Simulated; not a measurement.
# Ca2Au4Ge4, a composed functional: a self-consistent calculation at fixed positions

Program: an electronic-structure code (development build), plane waves with its own PAW datasets. The cell is a known structure type with other elements put in, at an estimated volume, with no exact symmetry. It was generated, and needn't be a real material.

## Input

Lengths are in Å, energies in eV and positions fractional. Keys for the starting density, mixing and convergence are left out.

```yaml
crystal:
  lattice:
    - [-2.29292906, 6.64406165, 5.05967418]
    - [4.52003567, -0.03854403, 0.02156937]
    - [2.21584099, 2.21212591, -5.08972887]
  atoms:
    - { symbol: Ca, position: [0.99231, 0.982498, 0.993443] }
    - { symbol: Ca, position: [0.499461, 0.02261, 0.458752] }
    - { symbol: Au, position: [0.375131, 0.261017, 0.829565] }
    - { symbol: Au, position: [0.856927, 0.322378, 0.31666] }
    - { symbol: Au, position: [0.13139, 0.798817, 0.585233] }
    - { symbol: Au, position: [0.625985, 0.729248, 0.155357] }
    - { symbol: Ge, position: [0.21369, 0.37606, 0.431945] }
    - { symbol: Ge, position: [0.691631, 0.32906, 0.937751] }
    - { symbol: Ge, position: [0.284057, 0.573367, 0.045658] }
    - { symbol: Ge, position: [0.781758, 0.587658, 0.544695] }
kpoints:
  mp_grid: { grid: [3, 4, 4], shift: [0.5, 0.5, 0.5] }
magnetization:
  spin_polarized: false
scf:
  occupations: { method: methfessel_paxton, width: 0.1899 }
  lower_state_search: "off"
hamiltonian:
  pseudopotentials: { kind: paw }
  xc: { exchange: { slater: 0.8, rpw86: 0.2 }, correlation: pbe }
basis:
  ecutwfc: 420
```

## Result

- Free energy: -71831.3568 eV per cell, -7183.1357 eV per atom (its zero depends on the PAW datasets)
- Energy extrapolated to zero smearing: -71831.3562 eV per cell
- Valence electrons: 152
- k-points at the start of the run: 24
- Spin: not polarised

Electrons near each atom are the smooth valence density's integral over a sphere (radii in Å: Ca 1.40, Au 1.40, Ge 1.40). The spheres may overlap, only waves up to 11 Å⁻¹ are summed, and the values aren't ionic charges.

| Atom | Electrons |
|---|---|
| Ca 1 | 8.36 |
| Ca 2 | 8.42 |
| Au 3 | 17.99 |
| Au 4 | 18.04 |
| Au 5 | 17.89 |
| Au 6 | 18.06 |
| Ge 7 | 13.34 |
| Ge 8 | 13.34 |
| Ge 9 | 13.04 |
| Ge 10 | 13.33 |

Long-wave Fourier components of the smooth valence density, as its integral over the cell times exp(-iG·r), in electrons:

| h k l | d, Å | Re | Im |
|---|---|---|---|
| 1 0 0 | 8.101 | -3.88 | 0.83 |
| 0 0 1 | 5.406 | -3.30 | -7.95 |
| 1 0 -1 | 5.093 | -41.5 | 8.01 |
| 0 1 0 | 4.146 | -24.1 | -6.38 |
| 1 -1 -1 | 4.116 | -19.1 | 6.46 |
| 1 0 1 | 4.070 | -0.90 | 1.28 |
| 2 0 0 | 4.051 | -29.5 | -3.02 |
| 1 -1 0 | 3.985 | 0.89 | -10.2 |
| 0 1 1 | 3.919 | 4.92 | 2.06 |
| 2 0 -1 | 3.692 | 7.13 | 1.77 |
| 2 -1 -1 | 3.463 | 5.90 | 3.84 |
| 1 1 0 | 3.453 | 1.78 | -0.11 |
| 2 -1 0 | 3.190 | 4.35 | -13.5 |
| 1 1 1 | 3.136 | -0.93 | 12.9 |

This state isn't known to be the ground state.
